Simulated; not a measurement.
# La4I2N6C2, r2SCAN: a self-consistent calculation at fixed positions

Program: an electronic-structure code (development build), plane waves with its own PAW datasets. The cell is a known structure type with other elements put in, then strained and with its atoms displaced. It was generated, and needn't be a real material.

## Input

Lengths are in Å, energies in eV and positions fractional. Keys for the starting density, mixing and convergence are left out.

```yaml
crystal:
  lattice:
    - [7.11907, 5.122716, -0.038795]
    - [7.188098, -5.21866, -0.235992]
    - [0.081192, -0.080987, -4.11495]
  atoms:
    - { symbol: La, position: [0.369142, 0.360524, 0.024932] }
    - { symbol: La, position: [0.63076, 0.642623, 0.01034] }
    - { symbol: La, position: [0.193983, 0.794326, 0.482404] }
    - { symbol: La, position: [0.801779, 0.191639, 0.484486] }
    - { symbol: I, position: [0.137562, 0.131725, 0.999521] }
    - { symbol: I, position: [0.873282, 0.882871, 0.008412] }
    - { symbol: "N", position: [0.353049, 0.652843, 0.018085] }
    - { symbol: "N", position: [0.663946, 0.338506, 0.991305] }
    - { symbol: "N", position: [0.483907, 0.152664, 0.504159] }
    - { symbol: "N", position: [0.515942, 0.829796, 0.496725] }
    - { symbol: "N", position: [0.143694, 0.494984, 0.481944] }
    - { symbol: "N", position: [0.836363, 0.511939, 0.482252] }
    - { symbol: C, position: [0.496644, 0.996177, 0.506627] }
    - { symbol: C, position: [0.001062, 0.49681, 0.491556] }
kpoints:
  mp_grid: { grid: [2, 2, 5], shift: [0.0, 0.0, 0.0] }
magnetization:
  spin_polarized: false
scf:
  occupations: { method: gaussian, width: 0.029 }
  lower_state_search: "off"
hamiltonian:
  pseudopotentials: { kind: paw }
  xc: r2scan
basis:
  ecutwfc: 500
```

## Result

- Free energy: -42941.9028 eV per cell, -3067.2788 eV per atom (its zero depends on the PAW datasets)
- Energy extrapolated to zero smearing: -42941.9028 eV per cell
- Valence electrons: 116
- k-points at the start of the run: 12
- Spin: not polarised

Electrons near each atom are the smooth valence density's integral over a sphere (radii in Å: La 1.40, I 1.40, N 1.02, C 1.06). The spheres may overlap, only waves up to 11 Å⁻¹ are summed, and the values aren't ionic charges.

| Atom | Electrons |
|---|---|
| La 1 | 8.11 |
| La 2 | 8.14 |
| La 3 | 8.10 |
| La 4 | 8.13 |
| I 5 | 15.18 |
| I 6 | 15.21 |
| N 7 | 4.73 |
| N 8 | 4.70 |
| N 9 | 5.03 |
| N 10 | 4.92 |
| N 11 | 5.25 |
| N 12 | 4.96 |
| C 13 | 4.21 |
| C 14 | 4.63 |

Long-wave Fourier components of the smooth valence density, as its integral over the cell times exp(-iG·r), in electrons:

| h k l | d, Å | Re | Im |
|---|---|---|---|
| 0 1 0 | 8.425 | 6.34 | -0.31 |
| 1 0 0 | 8.328 | 5.03 | -0.04 |
| 1 1 0 | 7.149 | 5.05 | 0.00 |
| 1 -1 0 | 5.167 | 12.3 | 1.01 |
| 1 2 0 | 4.348 | -0.41 | 2.88 |
| 2 1 0 | 4.308 | -1.59 | 3.63 |
| 0 2 0 | 4.213 | -5.37 | -1.62 |
| 2 0 0 | 4.164 | -5.23 | 0.00 |
| 0 0 1 | 4.110 | 12.0 | -4.47 |
| 0 1 1 | 3.775 | 6.71 | -0.10 |
| 1 0 -1 | 3.698 | 4.38 | 0.03 |
| 1 0 1 | 3.674 | 3.43 | -1.14 |
| 1 1 1 | 3.624 | 11.2 | -0.83 |
| 0 1 -1 | 3.618 | 4.97 | -2.62 |

This state isn't known to be the ground state.
